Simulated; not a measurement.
# InNLu3, PBE: a self-consistent calculation at fixed positions

Program: an electronic-structure code (development build), plane waves with its own PAW datasets. The cell is a known structure type with other elements put in, then strained and with its atoms displaced. It was generated, and needn't be a real material.

## Input

Lengths are in Å, energies in eV and positions fractional. Keys for the starting density, mixing and convergence are left out.

```yaml
crystal:
  lattice:
    - [4.640885, -0.049037, 0.087141]
    - [-0.049037, 4.664092, -0.017149]
    - [0.087141, -0.017149, 4.682116]
  atoms:
    - { symbol: In, position: [0.98786, 0.992512, 0.032129] }
    - { symbol: "N", position: [0.532253, 0.503016, 0.503704] }
    - { symbol: Lu, position: [0.4995, 0.513431, 0.997979] }
    - { symbol: Lu, position: [0.958769, 0.457188, 0.472929] }
    - { symbol: Lu, position: [0.521232, 0.944719, 0.512752] }
kpoints:
  mp_grid: { grid: [4, 4, 4], shift: [0.5, 0.0, 0.0] }
magnetization:
  spin_polarized: false
scf:
  occupations: { method: fermi_dirac }
  lower_state_search: "off"
hamiltonian:
  pseudopotentials: { kind: paw }
  xc: pbe
basis:
  ecutwfc: 420
```

## Result

- Free energy: -50182.6286 eV per cell, -10036.5257 eV per atom (its zero depends on the PAW datasets)
- Energy extrapolated to zero smearing: -50182.5900 eV per cell
- Valence electrons: 93
- k-points at the start of the run: 32
- Spin: not polarised

Electrons near each atom are the smooth valence density's integral over a sphere (radii in Å: In 1.40, N 1.02, Lu 1.40). The spheres may overlap, only waves up to 11 Å⁻¹ are summed, and the values aren't ionic charges.

| Atom | Electrons |
|---|---|
| In 1 | 11.63 |
| N 2 | 5.05 |
| Lu 3 | 23.03 |
| Lu 4 | 23.25 |
| Lu 5 | 23.17 |

Long-wave Fourier components of the smooth valence density, as its integral over the cell times exp(-iG·r), in electrons:

| h k l | d, Å | Re | Im |
|---|---|---|---|
| 0 0 1 | 4.680 | -14.9 | -3.57 |
| 0 1 0 | 4.663 | -15.4 | 3.91 |
| 1 0 0 | 4.638 | -15.4 | 9.76 |
| 1 0 1 | 3.357 | -5.06 | -13.7 |
| 1 -1 0 | 3.323 | -4.27 | 9.73 |
| 0 1 -1 | 3.314 | -4.74 | -1.94 |
| 0 1 1 | 3.292 | -7.28 | 2.76 |
| 1 1 0 | 3.255 | -3.54 | -14.2 |
| 1 0 -1 | 3.234 | -6.49 | -0.85 |
| 1 -1 1 | 2.751 | 49.7 | -4.95 |
| 1 1 1 | 2.699 | 48.0 | 11.7 |
| 1 -1 -1 | 2.670 | 49.8 | -5.86 |
| 1 1 -1 | 2.645 | 49.0 | 11.4 |
| 0 0 2 | 2.340 | 50.5 | 0.48 |

This state isn't known to be the ground state.
